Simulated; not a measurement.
# S4Sb4I4, a composed functional: a self-consistent calculation at fixed positions

Program: an electronic-structure code (development build), plane waves with its own PAW datasets. The cell is strained, with displaced atoms. It was generated, and needn't be a real material.

## Input

Lengths are in Å, energies in eV and positions fractional. Keys for the starting density, mixing and convergence are left out.

```yaml
crystal:
  lattice:
    - [8.084081, -0.367641, 0.078704]
    - [-0.437359, 9.763137, -0.152103]
    - [0.038564, -0.062648, 4.092861]
  atoms:
    - { symbol: S, position: [0.826373, 0.019499, 0.203447] }
    - { symbol: S, position: [0.110928, 0.934003, 0.783682] }
    - { symbol: S, position: [0.311665, 0.447651, 0.272393] }
    - { symbol: S, position: [0.686239, 0.563093, 0.692516] }
    - { symbol: Sb, position: [0.095985, 0.117341, 0.25652] }
    - { symbol: Sb, position: [0.875095, 0.862311, 0.763412] }
    - { symbol: Sb, position: [0.566246, 0.377941, 0.30132] }
    - { symbol: Sb, position: [0.38634, 0.633801, 0.750444] }
    - { symbol: I, position: [0.463049, 0.82922, 0.27652] }
    - { symbol: I, position: [0.522382, 0.198823, 0.805902] }
    - { symbol: I, position: [0.006702, 0.65366, 0.205182] }
    - { symbol: I, position: [0.03204, 0.307093, 0.756748] }
kpoints:
  mp_grid: { grid: [3, 2, 5], shift: [0.0, 0.5, 0.5] }
magnetization:
  spin_polarized: false
scf:
  occupations: { method: gaussian, width: 0.2979 }
  lower_state_search: "off"
hamiltonian:
  pseudopotentials: { kind: paw }
  xc: { exchange: r2scan, correlation: pbe }
basis:
  ecutwfc: 500
```

## Result

- Free energy: -59726.9781 eV per cell, -4977.2482 eV per atom (its zero depends on the PAW datasets)
- Energy extrapolated to zero smearing: -59726.9777 eV per cell
- Valence electrons: 152
- k-points at the start of the run: 15
- Spin: not polarised

Electrons near each atom are the smooth valence density's integral over a sphere (radii in Å: S 1.32, Sb 1.40, I 1.40). The spheres may overlap, only waves up to 11 Å⁻¹ are summed, and the values aren't ionic charges.

| Atom | Electrons |
|---|---|
| S 1 | 5.57 |
| S 2 | 5.91 |
| S 3 | 5.53 |
| S 4 | 5.32 |
| Sb 5 | 13.08 |
| Sb 6 | 13.53 |
| Sb 7 | 13.27 |
| Sb 8 | 12.92 |
| I 9 | 15.17 |
| I 10 | 15.25 |
| I 11 | 15.13 |
| I 12 | 15.15 |

Long-wave Fourier components of the smooth valence density, as its integral over the cell times exp(-iG·r), in electrons:

| h k l | d, Å | Re | Im |
|---|---|---|---|
| 0 1 0 | 9.730 | -1.86 | 0.99 |
| 1 0 0 | 8.059 | 0.84 | -5.32 |
| 1 -1 0 | 6.499 | 13.8 | 2.53 |
| 1 1 0 | 5.950 | 12.0 | 5.95 |
| 0 2 0 | 4.865 | -21.2 | 1.11 |
| 1 -2 0 | 4.341 | 18.0 | 10.6 |
| 0 0 1 | 4.091 | 3.34 | 0.27 |
| 2 0 0 | 4.029 | 52.2 | -1.25 |
| 1 2 0 | 4.009 | -8.44 | -4.88 |
| 2 -1 0 | 3.847 | 33.5 | 9.57 |
| 0 1 -1 | 3.812 | -4.08 | 0.03 |
| 0 1 1 | 3.732 | 12.3 | -0.74 |
| 1 0 1 | 3.673 | 0.83 | 1.69 |
| 1 0 -1 | 3.623 | 12.2 | -1.62 |

This state isn't known to be the ground state.
